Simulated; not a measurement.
# Al2Cl6Sb2, r2SCAN: a self-consistent calculation at fixed positions

Program: an electronic-structure code (development build), plane waves with its own PAW datasets. The cell is a known structure type with other elements put in, at an estimated volume. It was generated, and needn't be a real material.

## Input

Lengths are in Å, energies in eV and positions fractional. Keys for the starting density, mixing and convergence are left out.

```yaml
crystal:
  lattice:
    - [7.71242, 0.0, 0.0]
    - [0.0, 6.701541, 0.0]
    - [-1.575456, 0.0, 5.373717]
  atoms:
    - { symbol: Al, position: [0.1205, 0.25, 0.0738] }
    - { symbol: Al, position: [0.8795, 0.75, 0.9262] }
    - { symbol: Cl, position: [0.1256, 0.25, 0.6761] }
    - { symbol: Cl, position: [0.8744, 0.75, 0.3239] }
    - { symbol: Cl, position: [0.3233, 0.0062, 0.1878] }
    - { symbol: Cl, position: [0.6767, 0.5062, 0.8122] }
    - { symbol: Cl, position: [0.6767, 0.9938, 0.8122] }
    - { symbol: Cl, position: [0.3233, 0.4938, 0.1878] }
    - { symbol: Sb, position: [0.7057, 0.25, 0.3257] }
    - { symbol: Sb, position: [0.2943, 0.75, 0.6743] }
kpoints:
  mp_grid: { grid: [3, 3, 4], shift: [0.0, 0.0, 0.0] }
magnetization:
  spin_polarized: false
scf:
  occupations: { method: fermi_dirac }
  lower_state_search: "off"
hamiltonian:
  pseudopotentials: { kind: paw }
  xc: r2scan
basis:
  ecutwfc: 500
```

## Result

- Free energy: -20584.6802 eV per cell, -2058.4680 eV per atom (its zero depends on the PAW datasets)
- Energy extrapolated to zero smearing: -20584.5467 eV per cell
- Valence electrons: 78
- k-points at the start of the run: 14
- Spin: not polarised

Electrons near each atom are the smooth valence density's integral over a sphere (radii in Å: Al 1.40, Cl 1.28, Sb 1.40). The spheres may overlap, only waves up to 11 Å⁻¹ are summed, and the values aren't ionic charges.

| Atom | Electrons |
|---|---|
| Al 1 | 2.17 |
| Al 2 | 2.17 |
| Cl 3 | 6.23 |
| Cl 4 | 6.23 |
| Cl 5 | 6.23 |
| Cl 6 | 6.23 |
| Cl 7 | 6.23 |
| Cl 8 | 6.23 |
| Sb 9 | 12.66 |
| Sb 10 | 12.66 |

Long-wave Fourier components of the smooth valence density, as its integral over the cell times exp(-iG·r), in electrons:

| h k l | d, Å | Re | Im |
|---|---|---|---|
| 1 0 0 | 7.401 | -6.39 | 0.00 |
| 0 0 1 | 5.374 | -4.69 | 0.00 |
| 1 0 -1 | 5.081 | -10.5 | 0.00 |
| 1 1 0 | 4.968 | 12.2 | 0.00 |
| 1 -1 0 | 4.968 | -12.2 | 0.00 |
| 0 1 1 | 4.192 | -12.4 | 0.00 |
| 0 1 -1 | 4.192 | 12.4 | 0.00 |
| 1 1 -1 | 4.049 | -18.7 | 0.00 |
| 1 -1 -1 | 4.049 | 18.7 | 0.00 |
| 1 0 1 | 3.862 | 5.90 | 0.00 |
| 2 0 0 | 3.700 | -28.0 | 0.00 |
| 2 0 -1 | 3.550 | -6.81 | 0.00 |
| 0 2 0 | 3.351 | -12.3 | 0.00 |
| 1 1 1 | 3.346 | 2.70 | 0.00 |

This state isn't known to be the ground state.
